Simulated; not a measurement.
# RhLiO2, r2SCAN +U with spin-orbit coupling: a self-consistent calculation at fixed positions

Program: an electronic-structure code (development build), plane waves with its own PAW datasets. The cell is strained, with displaced atoms. It was generated, and needn't be a real material.

## Input

Lengths are in Å, energies in eV and positions fractional. Keys for the starting density, mixing and convergence are left out.

```yaml
crystal:
  lattice:
    - [3.072095, 0.069981, 0.054549]
    - [-1.475442, 2.492406, -0.08431]
    - [-1.429748, 0.703526, 4.72406]
  atoms:
    - { symbol: Rh, position: [0.977793, 0.987767, 0.005716], spin: 1, spin_axis: [-0.28678, 0.14111, 0.94755] }
    - { symbol: Li, position: [0.508675, 0.501736, 0.512354] }
    - { symbol: O, position: [0.254196, 0.757446, 0.744293] }
    - { symbol: O, position: [0.736735, 0.237449, 0.255071] }
kpoints:
  mp_grid: { grid: [7, 7, 4], shift: [0.5, 0.0, 0.0] }
magnetization:
  noncollinear: true
  spin_orbit: true
scf:
  occupations: { method: fermi_dirac }
hamiltonian:
  pseudopotentials: { kind: paw_fr }
  xc: r2scan
  hubbard:
    projectors: all-electron-ortho-atomic
    sites: [{ species: Rh, l: d, u_eff: 2.01 }]
basis:
  ecutwfc: 500
```

## Result

- Free energy: -7749.8216 eV per cell, -1937.4554 eV per atom (its zero depends on the PAW datasets)
- Energy extrapolated to zero smearing: -7749.8216 eV per cell
- Valence electrons: 32
- k-points at the start of the run: 196
- Spin: spinor wavefunctions, with every site's spin moment under 0.01 μB

Electrons near each atom are the smooth valence density's integral over a sphere (radii in Å: Rh 1.40, Li 1.40, O 0.95). The spheres may overlap, only waves up to 11 Å⁻¹ are summed, and the values aren't ionic charges.

| Atom | Electrons |
|---|---|
| Rh 1 | 16.42 |
| Li 2 | 3.50 |
| O 3 | 5.69 |
| O 4 | 5.70 |

Eigenvalues of the Hubbard occupation matrices (spin and orbital together):

- Rh 1 4d: 0.40 0.40 0.40 0.40 0.99 0.99 0.99 0.99 1.00 1.00

Long-wave Fourier components of the smooth valence density, as the integral over the cell of the density times exp(-iG·r), in electrons:

| h k l | d, Å | Re | Im |
|---|---|---|---|
| 0 0 1 | 4.764 | 11.1 | -0.30 |
| 1 0 0 | 2.637 | 7.19 | 1.39 |
| 0 1 0 | 2.505 | 7.73 | 0.71 |
| 1 -1 -1 | 2.503 | 7.45 | 0.82 |
| 1 0 -1 | 2.502 | 2.77 | 1.41 |
| 1 -1 0 | 2.459 | 2.79 | 0.38 |
| 0 0 2 | 2.382 | 2.75 | -0.91 |
| 0 1 1 | 2.346 | 2.65 | 0.06 |
| 1 0 1 | 2.152 | 15.5 | 0.77 |
| 0 1 -1 | 2.107 | 15.1 | 1.01 |
| 1 -1 -2 | 2.033 | 14.4 | 1.14 |
| 1 -1 1 | 1.964 | 5.37 | 0.36 |
| 1 0 -2 | 1.947 | 5.64 | 1.23 |
| 0 1 2 | 1.850 | 4.57 | 0.27 |

This state isn't known to be the ground state.
